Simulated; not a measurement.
# S2O8H4, a composed functional: a self-consistent calculation at fixed positions

Program: an electronic-structure code (development build), plane waves with its own PAW datasets. The cell is strained, with displaced atoms. It was generated, and needn't be a real material.

## Input

Lengths are in Å, energies in eV and positions fractional. Keys for the starting density, mixing and convergence are left out.

```yaml
crystal:
  lattice:
    - [0.027474, 4.589634, 0.016336]
    - [4.003631, -2.270886, 0.042231]
    - [-1.034653, 2.261422, -7.980209]
  atoms:
    - { symbol: S, position: [0.115284, 0.757243, 0.738327] }
    - { symbol: S, position: [0.928955, 0.251518, 0.252722] }
    - { symbol: O, position: [0.741224, 0.474264, 0.824351] }
    - { symbol: O, position: [0.054107, 0.959439, 0.671379] }
    - { symbol: O, position: [0.260082, 0.507094, 0.185725] }
    - { symbol: O, position: [0.925502, 0.005491, 0.318234] }
    - { symbol: O, position: [0.29547, 0.907215, 0.882696] }
    - { symbol: O, position: [0.252579, 0.577741, 0.595499] }
    - { symbol: O, position: [0.727839, 0.100266, 0.116336] }
    - { symbol: O, position: [0.734487, 0.404287, 0.399062] }
    - { symbol: H, position: [0.482193, 0.129178, 0.864963] }
    - { symbol: H, position: [0.262694, 0.408159, 0.642009] }
    - { symbol: H, position: [0.530863, 0.900668, 0.136681] }
    - { symbol: H, position: [0.769345, 0.618938, 0.362356] }
kpoints:
  mp_grid: { grid: [5, 5, 3], shift: [0.0, 0.5, 0.5] }
magnetization:
  spin_polarized: false
scf:
  occupations: { method: fermi_dirac, width: 0.0456 }
  lower_state_search: "off"
hamiltonian:
  pseudopotentials: { kind: paw }
  xc: { exchange: slater, correlation: pbe }
basis:
  ecutwfc: 420
```

## Result

- Free energy: -6140.8014 eV per cell, -438.6287 eV per atom (its zero depends on the PAW datasets)
- Energy extrapolated to zero smearing: -6140.8014 eV per cell
- Valence electrons: 64
- k-points at the start of the run: 38
- Spin: not polarised

Electrons near each atom are the smooth valence density's integral over a sphere (radii in Å: S 1.32, O 0.95, H 0.66). The spheres may overlap, only waves up to 11 Å⁻¹ are summed, and the values aren't ionic charges.

| Atom | Electrons |
|---|---|
| S 1 | 10.20 |
| S 2 | 10.60 |
| O 3 | 5.66 |
| O 4 | 6.03 |
| O 5 | 5.88 |
| O 6 | 6.05 |
| O 7 | 6.07 |
| O 8 | 6.09 |
| O 9 | 6.12 |
| O 10 | 5.95 |
| H 11 | 1.02 |
| H 12 | 0.98 |
| H 13 | 1.11 |
| H 14 | 0.88 |

Long-wave Fourier components of the smooth valence density, as its integral over the cell times exp(-iG·r), in electrons:

| h k l | d, Å | Re | Im |
|---|---|---|---|
| 0 0 1 | 7.974 | -1.49 | -0.45 |
| 0 0 2 | 3.987 | -15.3 | -0.14 |
| 0 1 0 | 3.977 | -0.42 | -0.24 |
| 1 0 0 | 3.947 | 10.3 | 0.21 |
| 1 -1 1 | 3.900 | 12.3 | -1.21 |
| 1 0 1 | 3.805 | 4.56 | -0.09 |
| 1 -1 0 | 3.783 | -7.16 | 0.33 |
| 0 1 -1 | 3.780 | 17.7 | -0.87 |
| 0 1 1 | 3.372 | -5.97 | -0.84 |
| 1 0 -1 | 3.319 | -15.9 | 1.12 |
| 1 -1 2 | 3.278 | 14.4 | -1.33 |
| 1 0 2 | 3.081 | -19.1 | -1.34 |
| 1 -1 -1 | 3.079 | -21.4 | 1.61 |
| 0 1 -2 | 3.041 | -2.98 | 0.11 |

This state isn't known to be the ground state.
